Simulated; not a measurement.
# Os2P4, a composed functional: a self-consistent calculation at fixed positions

Program: an electronic-structure code (development build), plane waves with its own PAW datasets. The cell is a known structure type with other elements put in, then strained and with its atoms displaced. It was generated, and needn't be a real material.

## Input

Lengths are in Å, energies in eV and positions fractional. Keys for the starting density, mixing and convergence are left out.

```yaml
crystal:
  lattice:
    - [5.37369, -0.083086, -0.10102]
    - [-0.095039, 5.752453, -0.110373]
    - [-0.05624, -0.053719, 2.812231]
  atoms:
    - { symbol: Os, position: [0.996463, 0.019136, 0.032035] }
    - { symbol: Os, position: [0.503968, 0.519543, 0.482324] }
    - { symbol: P, position: [0.151352, 0.384493, 0.009709] }
    - { symbol: P, position: [0.834142, 0.602789, 0.015212] }
    - { symbol: P, position: [0.660465, 0.130833, 0.513448] }
    - { symbol: P, position: [0.337367, 0.863716, 0.543281] }
kpoints:
  mp_grid: { grid: [4, 3, 6], shift: [0.0, 0.0, 0.5] }
magnetization:
  spin_polarized: false
scf:
  occupations: { method: fermi_dirac }
  lower_state_search: "off"
hamiltonian:
  pseudopotentials: { kind: paw }
  xc: { exchange: r2scan, correlation: pbesol }
basis:
  ecutwfc: 500
```

## Result

- Free energy: -25869.8734 eV per cell, -4311.6456 eV per atom (its zero depends on the PAW datasets)
- Energy extrapolated to zero smearing: -25869.8697 eV per cell
- Valence electrons: 52
- k-points at the start of the run: 36
- Spin: not polarised

Electrons near each atom are the smooth valence density's integral over a sphere (radii in Å: Os 1.40, P 1.39). The spheres may overlap, only waves up to 11 Å⁻¹ are summed, and the values aren't ionic charges.

| Atom | Electrons |
|---|---|
| Os 1 | 15.29 |
| Os 2 | 15.53 |
| P 3 | 5.21 |
| P 4 | 5.25 |
| P 5 | 5.01 |
| P 6 | 5.08 |

Long-wave Fourier components of the smooth valence density, as the integral over the cell of the density times exp(-iG·r), in electrons:

| h k l | d, Å | Re | Im |
|---|---|---|---|
| 0 1 0 | 5.747 | -0.74 | -0.11 |
| 1 0 0 | 5.368 | 0.11 | 0.82 |
| 1 -1 0 | 3.990 | 18.1 | 2.84 |
| 1 1 0 | 3.860 | 18.8 | -3.20 |
| 0 2 0 | 2.873 | 16.9 | -4.24 |
| 0 0 1 | 2.809 | -0.07 | -2.42 |
| 2 0 0 | 2.684 | 13.8 | -0.16 |
| 1 -2 0 | 2.569 | -3.50 | 0.44 |
| 0 1 -1 | 2.564 | 11.9 | -1.68 |
| 1 0 -1 | 2.531 | 17.2 | 0.98 |
| 1 2 0 | 2.499 | 3.78 | 0.70 |
| 0 1 1 | 2.486 | 11.1 | -2.08 |
| 2 -1 0 | 2.463 | 2.52 | 0.77 |
| 1 0 1 | 2.449 | 16.7 | -0.91 |

This state isn't known to be the ground state.
